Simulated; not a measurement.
# Ba3Sb4Li4, r2SCAN: a self-consistent calculation at fixed positions

Program: an electronic-structure code (development build), plane waves with its own PAW datasets. The cell is a known structure type with other elements put in, at an estimated volume. It was generated, and needn't be a real material.

## Input

Lengths are in Å, energies in eV and positions fractional. Keys for the starting density, mixing and convergence are left out.

```yaml
crystal:
  lattice:
    - [0.0, 7.559958, 0.0]
    - [4.956786, 0.0, 0.0]
    - [2.478393, 3.779979, -8.242867]
  atoms:
    - { symbol: Ba, position: [0.0, 0.0, 0.0] }
    - { symbol: Ba, position: [0.6315, 0.1315, 0.737] }
    - { symbol: Ba, position: [0.3685, 0.8685, 0.263] }
    - { symbol: Sb, position: [0.67334, 0.5, 0.0] }
    - { symbol: Sb, position: [0.32666, 0.5, 0.0] }
    - { symbol: Sb, position: [0.21219, 0.21219, 0.57562] }
    - { symbol: Sb, position: [0.78781, 0.78781, 0.42438] }
    - { symbol: Li, position: [0.6221, 0.3211, 0.3578] }
    - { symbol: Li, position: [0.0201, 0.3211, 0.3578] }
    - { symbol: Li, position: [0.3779, 0.6789, 0.6422] }
    - { symbol: Li, position: [0.9799, 0.6789, 0.6422] }
kpoints:
  mp_grid: { grid: [3, 4, 3], shift: [0.0, 0.0, 0.0] }
magnetization:
  spin_polarized: false
scf:
  occupations: { method: fermi_dirac, width: 0.0397 }
  lower_state_search: "off"
hamiltonian:
  pseudopotentials: { kind: paw }
  xc: r2scan
basis:
  ecutwfc: 500
```

## Result

- Free energy: -44721.9322 eV per cell, -4065.6302 eV per atom (its zero depends on the PAW datasets)
- Energy extrapolated to zero smearing: -44721.9321 eV per cell
- Valence electrons: 102
- k-points at the start of the run: 14
- Spin: not polarised

Electrons near each atom are the smooth valence density's integral over a sphere (radii in Å: Ba 1.40, Sb 1.40, Li 1.40). The spheres may overlap, only waves up to 11 Å⁻¹ are summed, and the values aren't ionic charges.

| Atom | Electrons |
|---|---|
| Ba 1 | 7.37 |
| Ba 2 | 7.37 |
| Ba 3 | 7.37 |
| Sb 4 | 13.30 |
| Sb 5 | 13.30 |
| Sb 6 | 13.22 |
| Sb 7 | 13.22 |
| Li 8 | 2.58 |
| Li 9 | 2.58 |
| Li 10 | 2.58 |
| Li 11 | 2.58 |

Long-wave Fourier components of the smooth valence density, as its integral over the cell times exp(-iG·r), in electrons:

| h k l | d, Å | Re | Im |
|---|---|---|---|
| 0 0 1 | 8.243 | 3.13 | 0.00 |
| 1 0 0 | 6.872 | -7.46 | 0.00 |
| 1 0 1 | 6.872 | -7.46 | 0.00 |
| 0 1 0 | 4.747 | -7.66 | 0.00 |
| 0 1 1 | 4.747 | -7.66 | 0.00 |
| 1 0 2 | 4.445 | -13.9 | 0.00 |
| 1 0 -1 | 4.445 | -13.9 | 0.00 |
| 1 1 1 | 4.145 | 24.8 | 0.00 |
| 1 -1 0 | 4.145 | 24.8 | 0.00 |
| 0 0 2 | 4.121 | 28.2 | 0.00 |
| 2 0 1 | 3.780 | 16.7 | 0.00 |
| 1 1 0 | 3.703 | -1.91 | 0.00 |
| 1 1 2 | 3.703 | -1.91 | 0.00 |
| 1 -1 1 | 3.703 | -1.91 | 0.00 |

This state isn't known to be the ground state.
